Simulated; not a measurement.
# H4As6O2K2, PBEsol: a self-consistent calculation at fixed positions

Program: an electronic-structure code (development build), plane waves with its own PAW datasets. The cell is a known structure type with other elements put in, then strained and with its atoms displaced. It was generated, and needn't be a real material.

## Input

Lengths are in Å, energies in eV and positions fractional. Keys for the starting density, mixing and convergence are left out.

```yaml
crystal:
  lattice:
    - [4.022092, 0.09264, 0.097277]
    - [0.201069, 8.465061, -0.034169]
    - [0.456551, -0.023074, 7.541866]
  atoms:
    - { symbol: H, position: [0.397575, 0.792722, 0.364394] }
    - { symbol: H, position: [0.875922, 0.207933, 0.874074] }
    - { symbol: H, position: [0.37354, 0.641883, 0.3358] }
    - { symbol: H, position: [0.884518, 0.355997, 0.836901] }
    - { symbol: As, position: [0.376497, 0.026121, 0.004082] }
    - { symbol: As, position: [0.885556, 0.967073, 0.498613] }
    - { symbol: O, position: [0.393788, 0.73961, 0.298968] }
    - { symbol: O, position: [0.891, 0.267431, 0.793571] }
    - { symbol: As, position: [0.94063, 0.452105, 0.405465] }
    - { symbol: As, position: [0.427924, 0.544806, 0.904728] }
    - { symbol: K, position: [0.919337, 0.769925, 0.100635] }
    - { symbol: K, position: [0.409125, 0.245907, 0.620764] }
    - { symbol: As, position: [0.161441, 0.244215, 0.209843] }
    - { symbol: As, position: [0.660302, 0.755998, 0.700425] }
kpoints:
  mp_grid: { grid: [5, 2, 3], shift: [0.0, 0.5, 0.0] }
magnetization:
  spin_polarized: false
scf:
  occupations: { method: fermi_dirac }
  lower_state_search: "off"
hamiltonian:
  pseudopotentials: { kind: paw }
  xc: pbesol
basis:
  ecutwfc: 420
```

## Result

- Free energy: -33082.3963 eV per cell, -2363.0283 eV per atom (its zero depends on the PAW datasets)
- Energy extrapolated to zero smearing: -33082.2907 eV per cell
- Valence electrons: 124
- k-points at the start of the run: 15
- Spin: not polarised

Electrons near each atom are the smooth valence density's integral over a sphere (radii in Å: H 0.66, As 1.40, O 0.95, K 1.40). The spheres may overlap, only waves up to 11 Å⁻¹ are summed, and the values aren't ionic charges.

| Atom | Electrons |
|---|---|
| H 1 | 2.23 |
| H 2 | 1.65 |
| H 3 | 1.31 |
| H 4 | 1.56 |
| As 5 | 13.75 |
| As 6 | 13.71 |
| O 7 | 6.39 |
| O 8 | 6.35 |
| As 9 | 13.82 |
| As 10 | 13.74 |
| K 11 | 7.97 |
| K 12 | 8.00 |
| As 13 | 13.84 |
| As 14 | 13.76 |

Long-wave Fourier components of the smooth valence density, as its integral over the cell times exp(-iG·r), in electrons:

| h k l | d, Å | Re | Im |
|---|---|---|---|
| 0 1 0 | 8.458 | 1.32 | 0.29 |
| 0 0 1 | 7.528 | -0.32 | 0.14 |
| 0 1 -1 | 5.651 | 7.77 | 1.70 |
| 0 1 1 | 5.597 | -6.55 | -0.68 |
| 0 2 0 | 4.229 | -6.14 | 3.11 |
| 1 0 0 | 4.005 | 0.85 | -1.64 |
| 0 0 2 | 3.764 | 4.84 | 4.76 |
| 0 2 -1 | 3.702 | -3.23 | -16.3 |
| 1 1 0 | 3.688 | -17.2 | -13.5 |
| 0 2 1 | 3.672 | 5.22 | -17.5 |
| 1 0 1 | 3.667 | -35.7 | -40.9 |
| 1 -1 0 | 3.556 | 17.5 | 14.3 |
| 0 1 -2 | 3.451 | 13.7 | 24.4 |
| 0 1 2 | 3.427 | 14.8 | -19.3 |

This state isn't known to be the ground state.
